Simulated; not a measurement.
# P2NiMg3N6, a composed functional: a self-consistent calculation at fixed positions

Program: an electronic-structure code (development build), plane waves with its own PAW datasets. The cell is a crystal's, with a point defect. It was generated, and needn't be a real material.

## Input

Lengths are in Å, energies in eV and positions fractional. Keys for the starting density, mixing and convergence are left out.

```yaml
crystal:
  lattice:
    - [4.735236, 2.779741, -0.021253]
    - [4.746877, -2.799903, 0.002464]
    - [0.009132, 0.019963, -4.716682]
  atoms:
    - { symbol: P, position: [0.357207, 0.640143, 0.004693] }
    - { symbol: P, position: [0.644231, 0.361782, 0.483933] }
    - { symbol: Ni, position: [0.000115, 0.33528, 0.069695] }
    - { symbol: Mg, position: [0.007129, 0.662559, 0.561348] }
    - { symbol: Mg, position: [0.652879, 0.004446, 0.069204] }
    - { symbol: Mg, position: [0.365878, 0.984267, 0.558996] }
    - { symbol: "N", position: [0.325455, 0.676843, 0.617347] }
    - { symbol: "N", position: [0.677661, 0.317964, 0.118852] }
    - { symbol: "N", position: [0.907649, 0.385264, 0.592479] }
    - { symbol: "N", position: [0.099219, 0.601548, 0.093773] }
    - { symbol: "N", position: [0.593558, 0.09815, 0.599723] }
    - { symbol: "N", position: [0.400489, 0.896373, 0.091537] }
kpoints:
  mp_grid: { grid: [4, 4, 4], shift: [0.0, 0.5, 0.0] }
magnetization:
  spin_polarized: false
scf:
  occupations: { method: fermi_dirac, width: 0.0975 }
  lower_state_search: "off"
hamiltonian:
  pseudopotentials: { kind: paw }
  xc: { exchange: { rpw86: 0.51, pbe: 0.49 }, correlation: lda }
basis:
  ecutwfc: 420
```

## Result

- Free energy: -15621.8315 eV per cell, -1301.8193 eV per atom (its zero depends on the PAW datasets)
- Energy extrapolated to zero smearing: -15621.7711 eV per cell
- Valence electrons: 88
- k-points at the start of the run: 32
- Spin: not polarised

Electrons near each atom are the smooth valence density's integral over a sphere (radii in Å: P 1.39, Ni 1.38, Mg 1.40, N 1.02). The spheres may overlap, only waves up to 11 Å⁻¹ are summed, and the values aren't ionic charges.

| Atom | Electrons |
|---|---|
| P 1 | 7.07 |
| P 2 | 6.92 |
| Ni 3 | 18.18 |
| Mg 4 | 10.06 |
| Mg 5 | 10.28 |
| Mg 6 | 10.55 |
| N 7 | 5.27 |
| N 8 | 5.31 |
| N 9 | 5.18 |
| N 10 | 5.30 |
| N 11 | 5.25 |
| N 12 | 5.29 |

Long-wave Fourier components of the smooth valence density, as its integral over the cell times exp(-iG·r), in electrons:

| h k l | d, Å | Re | Im |
|---|---|---|---|
| 0 1 0 | 4.818 | -3.14 | -6.05 |
| 1 0 0 | 4.800 | 5.96 | -0.11 |
| 1 1 0 | 4.741 | -12.2 | -6.20 |
| 0 0 1 | 4.716 | 6.39 | -4.28 |
| 1 0 1 | 3.380 | 11.2 | 2.42 |
| 0 1 -1 | 3.379 | 4.32 | -13.7 |
| 0 1 1 | 3.361 | -10.6 | -10.5 |
| 1 1 1 | 3.350 | -5.68 | -4.07 |
| 1 0 -1 | 3.349 | 2.13 | 9.01 |
| 1 1 -1 | 3.337 | -0.02 | -7.06 |
| 1 -1 0 | 2.790 | -38.1 | 6.99 |
| 1 2 0 | 2.755 | -21.6 | 5.35 |
| 2 1 0 | 2.745 | -18.0 | -4.86 |
| 1 -1 1 | 2.410 | 5.47 | 22.5 |

This state isn't known to be the ground state.
